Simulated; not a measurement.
# EuReO6Ba2, PBE: a self-consistent calculation at fixed positions

Program: an electronic-structure code (development build), plane waves with its own PAW datasets. The cell matches entry 1534222 of the Crystallography Open Database, at 0.986 times its volume per atom.

## Input

Lengths are in Å, energies in eV and positions fractional. Keys for the starting density, mixing and convergence are left out.

```yaml
crystal:
  lattice:
    - [0.0, 4.19958, 4.19958]
    - [4.19958, 0.0, 4.19958]
    - [4.19958, 4.19958, 0.0]
  atoms:
    - { symbol: Eu, position: [0.5, 0.5, 0.5] }
    - { symbol: Re, position: [0.0, 0.0, 0.0] }
    - { symbol: O, position: [0.75, 0.25, 0.25] }
    - { symbol: O, position: [0.25, 0.75, 0.25] }
    - { symbol: O, position: [0.25, 0.75, 0.75] }
    - { symbol: O, position: [0.75, 0.25, 0.75] }
    - { symbol: O, position: [0.25, 0.25, 0.75] }
    - { symbol: O, position: [0.75, 0.75, 0.25] }
    - { symbol: Ba, position: [0.25, 0.25, 0.25] }
    - { symbol: Ba, position: [0.75, 0.75, 0.75] }
kpoints:
  mp_grid: { grid: [4, 4, 4], shift: [0.0, 0.0, 0.0] }
magnetization:
  spin_polarized: false
scf:
  occupations: { method: fermi_dirac, width: 0.0301 }
  lower_state_search: "off"
hamiltonian:
  pseudopotentials: { kind: paw }
  xc: pbe
basis:
  ecutwfc: 420
```

## Result

- Free energy: -34940.7744 eV per cell, -3494.0774 eV per atom (its zero depends on the PAW datasets)
- Energy extrapolated to zero smearing: -34940.7491 eV per cell
- Valence electrons: 88
- k-points at the start of the run: 8
- Spin: not polarised

Electrons near each atom are the smooth valence density's integral over a sphere (radii in Å: Eu 1.40, Re 1.40, O 0.95, Ba 1.40). The spheres may overlap, only waves up to 11 Å⁻¹ are summed, and the values aren't ionic charges.

| Atom | Electrons |
|---|---|
| Eu 1 | 15.54 |
| Re 2 | 13.62 |
| O 3 | 5.67 |
| O 4 | 5.67 |
| O 5 | 5.67 |
| O 6 | 5.67 |
| O 7 | 5.67 |
| O 8 | 5.67 |
| Ba 9 | 7.37 |
| Ba 10 | 7.37 |

Long-wave Fourier components of the smooth valence density, as its integral over the cell times exp(-iG·r), in electrons:

| h k l | d, Å | Re | Im |
|---|---|---|---|
| 0 0 1 | 4.849 | -1.75 | 0.00 |
| 0 1 0 | 4.849 | -1.75 | 0.00 |
| 1 0 0 | 4.849 | -1.75 | 0.00 |
| 1 1 1 | 4.849 | -1.75 | 0.00 |
| 0 1 1 | 4.200 | 22.4 | 0.00 |
| 1 0 1 | 4.200 | 22.4 | 0.00 |
| 1 1 0 | 4.200 | 22.4 | 0.00 |
| 0 1 -1 | 2.970 | 15.3 | 0.00 |
| 1 0 -1 | 2.970 | 15.3 | 0.00 |
| 1 1 2 | 2.970 | 15.3 | 0.00 |
| 1 2 1 | 2.970 | 15.3 | 0.00 |
| 1 -1 0 | 2.970 | 15.3 | 0.00 |
| 2 1 1 | 2.970 | 15.3 | 0.00 |
| 0 1 2 | 2.532 | -1.45 | 0.00 |

This state isn't known to be the ground state.
